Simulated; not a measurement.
# B2Ru3Tb, a composed functional: a self-consistent calculation at fixed positions

Program: an electronic-structure code (development build), plane waves with its own PAW datasets. The cell is a known structure type with other elements put in, at an estimated volume. It was generated, and needn't be a real material.

## Input

Lengths are in Å, energies in eV and positions fractional. Keys for the starting density, mixing and convergence are left out.

```yaml
crystal:
  lattice:
    - [5.425673, 0.0, 0.0]
    - [-2.712837, 4.698774, 0.0]
    - [0.0, 0.0, 2.937273]
  atoms:
    - { symbol: B, position: [0.3333, 0.6667, 0.0] }
    - { symbol: B, position: [0.6666, 0.3333, 0.0] }
    - { symbol: Ru, position: [0.5, 0.0, 0.5] }
    - { symbol: Ru, position: [0.5, 0.5, 0.5] }
    - { symbol: Ru, position: [0.0, 0.5, 0.5] }
    - { symbol: Tb, position: [0.0, 0.0, 0.0] }
kpoints:
  mp_grid: { grid: [4, 4, 6], shift: [0.0, 0.0, 0.5] }
magnetization:
  spin_polarized: false
scf:
  occupations: { method: gaussian, width: 0.0343 }
  lower_state_search: "off"
hamiltonian:
  pseudopotentials: { kind: paw }
  xc: { exchange: pbe, correlation: pbe }
basis:
  ecutwfc: 420
```

## Result

- Free energy: -27888.6657 eV per cell, -4648.1110 eV per atom (its zero depends on the PAW datasets)
- Energy extrapolated to zero smearing: -27888.6519 eV per cell
- Valence electrons: 73
- k-points at the start of the run: 21
- Spin: not polarised

Electrons near each atom are the smooth valence density's integral over a sphere (radii in Å: B 1.15, Ru 1.40, Tb 1.40). The spheres may overlap, only waves up to 11 Å⁻¹ are summed, and the values aren't ionic charges.

| Atom | Electrons |
|---|---|
| B 1 | 3.34 |
| B 2 | 3.34 |
| Ru 3 | 15.66 |
| Ru 4 | 15.66 |
| Ru 5 | 15.66 |
| Tb 6 | 17.06 |

Long-wave Fourier components of the smooth valence density, as its integral over the cell times exp(-iG·r), in electrons:

| h k l | d, Å | Re | Im |
|---|---|---|---|
| 0 1 0 | 4.699 | 0.07 | 0.00 |
| 1 -1 0 | 4.699 | 0.07 | 0.00 |
| 1 0 0 | 4.699 | 0.07 | 0.00 |
| 0 0 1 | 2.937 | -14.2 | 0.00 |
| 1 1 0 | 2.713 | 4.14 | 0.00 |
| 1 -2 0 | 2.713 | 4.14 | 0.00 |
| 2 -1 0 | 2.713 | 4.14 | 0.00 |
| 0 1 1 | 2.491 | 16.8 | 0.00 |
| 0 1 -1 | 2.491 | 16.8 | 0.00 |
| 1 0 1 | 2.491 | 16.8 | 0.00 |
| 1 0 -1 | 2.491 | 16.8 | 0.00 |
| 1 -1 1 | 2.491 | 16.8 | 0.00 |
| 1 -1 -1 | 2.491 | 16.8 | 0.00 |
| 0 2 0 | 2.349 | 30.4 | 0.00 |

This state isn't known to be the ground state.
